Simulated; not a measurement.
# Rh4Si4, a composed functional: a self-consistent calculation at fixed positions

Program: an electronic-structure code (development build), plane waves with its own PAW datasets. The cell matches entry 1540903 of the Crystallography Open Database, at 0.997 times its volume per atom.

## Input

Lengths are in Å, energies in eV and positions fractional. Keys for the starting density, mixing and convergence are left out.

```yaml
crystal:
  lattice:
    - [4.583044, 0.0, 0.0]
    - [0.0, 4.563066, 0.0]
    - [2.166218, 0.0, 4.972833]
  atoms:
    - { symbol: Rh, position: [0.2, 0.8501, 0.1006] }
    - { symbol: Rh, position: [0.3, 0.3501, 0.3994] }
    - { symbol: Rh, position: [0.8, 0.1499, 0.8994] }
    - { symbol: Rh, position: [0.7, 0.6499, 0.6006] }
    - { symbol: Si, position: [0.197, 0.862, 0.606] }
    - { symbol: Si, position: [0.303, 0.362, 0.894] }
    - { symbol: Si, position: [0.803, 0.138, 0.394] }
    - { symbol: Si, position: [0.697, 0.638, 0.106] }
kpoints:
  mp_grid: { grid: [3, 2, 2], shift: [0, 0, 0] }
magnetization:
  spin_polarized: false
scf:
  occupations: { method: methfessel_paxton, width: 0.1212 }
hamiltonian:
  pseudopotentials: { kind: paw }
  xc:
    exchange: pbe
    correlation: pbe
    exx: { coeff: 0.357, omega: 0.127 }
basis:
  ecutwfc: 420
```

## Result

The hybrid ran on the mesh above. Its free energy and density were then corrected to a 4×4×4 mesh, by adding the change that a PBE run showed between the two meshes.

- Free energy: -28176.5755 eV per cell, -3522.0719 eV per atom (its zero depends on the PAW datasets)
- Valence electrons: 84
- k-points at the start of the run: 8
- Spin: not polarised

Electrons near each atom are the smooth valence density's integral over a sphere (radii in Å: Rh 1.40, Si 1.40). The spheres may overlap, only waves up to 11 Å⁻¹ are summed, and the values aren't ionic charges.

| Atom | Electrons |
|---|---|
| Rh 1 | 16.76 |
| Rh 2 | 16.76 |
| Rh 3 | 16.76 |
| Rh 4 | 16.76 |
| Si 5 | 3.80 |
| Si 6 | 3.80 |
| Si 7 | 3.80 |
| Si 8 | 3.80 |

Long-wave Fourier components of the smooth valence density, as its integral over the cell times exp(-iG·r), in electrons:

| h k l | d, Å | Re | Im |
|---|---|---|---|
| 1 0 1 | 4.122 | -13.9 | 0.00 |
| 0 1 1 | 3.362 | 19.5 | 0.00 |
| 0 1 -1 | 3.362 | 19.5 | 0.00 |
| 1 1 0 | 3.091 | 9.02 | 0.00 |
| 1 -1 0 | 3.091 | 9.02 | 0.00 |
| 1 1 1 | 3.059 | 30.5 | 0.00 |
| 1 -1 1 | 3.059 | -30.5 | 0.00 |
| 1 0 -1 | 2.719 | 29.5 | 0.00 |
| 0 0 2 | 2.486 | 11.2 | 0.00 |
| 1 1 -1 | 2.336 | 15.1 | 0.00 |
| 1 -1 -1 | 2.336 | -15.1 | 0.00 |
| 1 1 2 | 2.294 | -16.1 | 0.00 |
| 1 -1 2 | 2.294 | -16.1 | 0.00 |
| 0 2 0 | 2.281 | -10.0 | 0.00 |

This state isn't known to be the ground state.
